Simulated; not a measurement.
# O4Au2Rb2Cl4, PBE: a self-consistent calculation at fixed positions

Program: an electronic-structure code (development build), plane waves with its own PAW datasets. The cell is a known structure type with other elements put in, then strained and with its atoms displaced. It was generated, and needn't be a real material.

## Input

Lengths are in Å, energies in eV and positions fractional. Keys for the starting density, mixing and convergence are left out.

```yaml
crystal:
  lattice:
    - [10.158263, 0.058224, 0.073564]
    - [0.032786, 5.696608, -0.09511]
    - [0.030281, -0.069523, 4.235705]
  atoms:
    - { symbol: O, position: [0.657238, 0.272634, 0.502116] }
    - { symbol: O, position: [0.339137, 0.730196, 0.498919] }
    - { symbol: O, position: [0.156582, 0.231341, 0.979503] }
    - { symbol: O, position: [0.838476, 0.783777, 0.997504] }
    - { symbol: Au, position: [0.499515, 0.500719, 0.502099] }
    - { symbol: Au, position: [0.995765, 0.018408, 0.984035] }
    - { symbol: Rb, position: [0.501832, 0.9984, 0.992544] }
    - { symbol: Rb, position: [0.993557, 0.498253, 0.512007] }
    - { symbol: Cl, position: [0.727321, 0.42345, 0.986169] }
    - { symbol: Cl, position: [0.275062, 0.574391, 0.986962] }
    - { symbol: Cl, position: [0.235574, 0.084722, 0.496695] }
    - { symbol: Cl, position: [0.767587, 0.919839, 0.518355] }
kpoints:
  mp_grid: { grid: [2, 3, 4], shift: [0.0, 0.0, 0.0] }
magnetization:
  spin_polarized: false
scf:
  occupations: { method: fermi_dirac }
  lower_state_search: "off"
hamiltonian:
  pseudopotentials: { kind: paw }
  xc: pbe
basis:
  ecutwfc: 420
```

## Result

- Free energy: -39409.6462 eV per cell, -3284.1372 eV per atom (its zero depends on the PAW datasets)
- Energy extrapolated to zero smearing: -39409.4965 eV per cell
- Valence electrons: 108
- k-points at the start of the run: 14
- Spin: not polarised

Electrons near each atom are the smooth valence density's integral over a sphere (radii in Å: O 0.95, Au 1.40, Rb 1.40, Cl 1.28). The spheres may overlap, only waves up to 11 Å⁻¹ are summed, and the values aren't ionic charges.

| Atom | Electrons |
|---|---|
| O 1 | 5.38 |
| O 2 | 5.36 |
| O 3 | 5.38 |
| O 4 | 5.36 |
| Au 5 | 17.82 |
| Au 6 | 17.81 |
| Rb 7 | 7.47 |
| Rb 8 | 7.47 |
| Cl 9 | 6.00 |
| Cl 10 | 5.99 |
| Cl 11 | 5.99 |
| Cl 12 | 6.00 |

Long-wave Fourier components of the smooth valence density, as its integral over the cell times exp(-iG·r), in electrons:

| h k l | d, Å | Re | Im |
|---|---|---|---|
| 1 0 0 | 10.157 | -0.66 | 0.88 |
| 0 1 0 | 5.694 | -0.01 | -2.12 |
| 2 0 0 | 5.079 | 14.5 | 1.44 |
| 1 1 0 | 4.992 | 22.1 | -1.39 |
| 1 -1 0 | 4.942 | 22.8 | 2.80 |
| 0 0 1 | 4.234 | -0.09 | 4.44 |
| 1 0 1 | 3.928 | 25.2 | 2.18 |
| 1 0 -1 | 3.888 | 25.8 | -1.20 |
| 2 1 0 | 3.812 | -19.8 | -1.18 |
| 2 -1 0 | 3.768 | 19.2 | 2.39 |
| 0 1 -1 | 3.453 | 23.5 | -2.22 |
| 3 0 0 | 3.386 | 1.03 | 1.55 |
| 0 1 1 | 3.345 | 24.1 | -0.63 |
| 2 0 1 | 3.276 | 0.48 | 0.82 |

This state isn't known to be the ground state.
